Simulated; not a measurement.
# Sn2O2Zr2Sr3S3, a composed functional: a self-consistent calculation at fixed positions

Program: an electronic-structure code (development build), plane waves with its own PAW datasets. The cell is a stack of two films. It was generated, and needn't be a real material.

## Input

Lengths are in Å, energies in eV and positions fractional. Keys for the starting density, mixing and convergence are left out.

```yaml
crystal:
  lattice:
    - [4.318336, -0.000761, -0.015839]
    - [2.158509, 3.725209, -0.002859]
    - [-0.067468, 0.024889, 18.396268]
  atoms:
    - { symbol: Sn, position: [0.914451, 0.560767, 0.092081] }
    - { symbol: Sn, position: [0.225928, 0.918174, 0.289449] }
    - { symbol: O, position: [0.210989, 0.938181, 0.144135] }
    - { symbol: O, position: [0.544416, 0.231207, 0.336535] }
    - { symbol: Zr, position: [0.628625, 0.200009, 0.062717] }
    - { symbol: Zr, position: [0.924289, 0.57093, 0.235431] }
    - { symbol: Sr, position: [0.596768, 0.931792, 0.428908] }
    - { symbol: Sr, position: [0.91966, 0.253703, 0.631366] }
    - { symbol: Sr, position: [0.266323, 0.573627, 0.823014] }
    - { symbol: S, position: [0.258669, 0.647, 0.530227] }
    - { symbol: S, position: [0.587084, 0.940977, 0.723816] }
    - { symbol: S, position: [0.900985, 0.308033, 0.925032] }
kpoints:
  mp_grid: { grid: [5, 5, 1], shift: [0.0, 0.5, 0.5] }
magnetization:
  spin_polarized: false
scf:
  occupations: { method: fermi_dirac }
  lower_state_search: "off"
hamiltonian:
  pseudopotentials: { kind: paw }
  xc: { exchange: { rpw86: 0.19, b88: 0.81 }, correlation: pbe }
basis:
  ecutwfc: 420
```

## Result

- Free energy: -35056.0512 eV per cell, -2921.3376 eV per atom (its zero depends on the PAW datasets)
- Energy extrapolated to zero smearing: -35055.9298 eV per cell
- Valence electrons: 112
- k-points at the start of the run: 13
- Spin: not polarised

Electrons near each atom are the smooth valence density's integral over a sphere (radii in Å: Sn 1.40, O 0.95, Zr 1.40, Sr 1.40, S 1.32). The spheres may overlap, only waves up to 11 Å⁻¹ are summed, and the values aren't ionic charges.

| Atom | Electrons |
|---|---|
| Sn 1 | 12.87 |
| Sn 2 | 12.52 |
| O 3 | 5.42 |
| O 4 | 5.54 |
| Zr 5 | 10.23 |
| Zr 6 | 10.22 |
| Sr 7 | 8.26 |
| Sr 8 | 8.02 |
| Sr 9 | 7.99 |
| S 10 | 5.32 |
| S 11 | 5.35 |
| S 12 | 5.21 |

Long-wave Fourier components of the smooth valence density, as its integral over the cell times exp(-iG·r), in electrons:

| h k l | d, Å | Re | Im |
|---|---|---|---|
| 0 0 1 | 18.396 | 8.08 | -25.5 |
| 0 0 2 | 9.198 | -10.7 | -10.2 |
| 0 0 3 | 6.132 | 3.27 | -6.28 |
| 0 0 4 | 4.599 | -5.84 | -19.4 |
| 1 0 0 | 3.737 | 6.87 | 1.47 |
| 1 1 0 | 3.736 | -3.32 | -1.91 |
| 0 1 0 | 3.726 | 0.14 | 1.71 |
| 0 0 5 | 3.679 | -17.5 | -14.2 |
| 1 0 -1 | 3.667 | 11.1 | 9.46 |
| 1 1 -1 | 3.664 | 1.97 | -6.16 |
| 1 1 1 | 3.657 | -6.69 | 7.72 |
| 1 0 1 | 3.656 | 8.35 | 1.83 |
| 0 1 1 | 3.653 | -5.09 | -9.71 |
| 0 1 -1 | 3.650 | -18.7 | 2.62 |

This state isn't known to be the ground state.
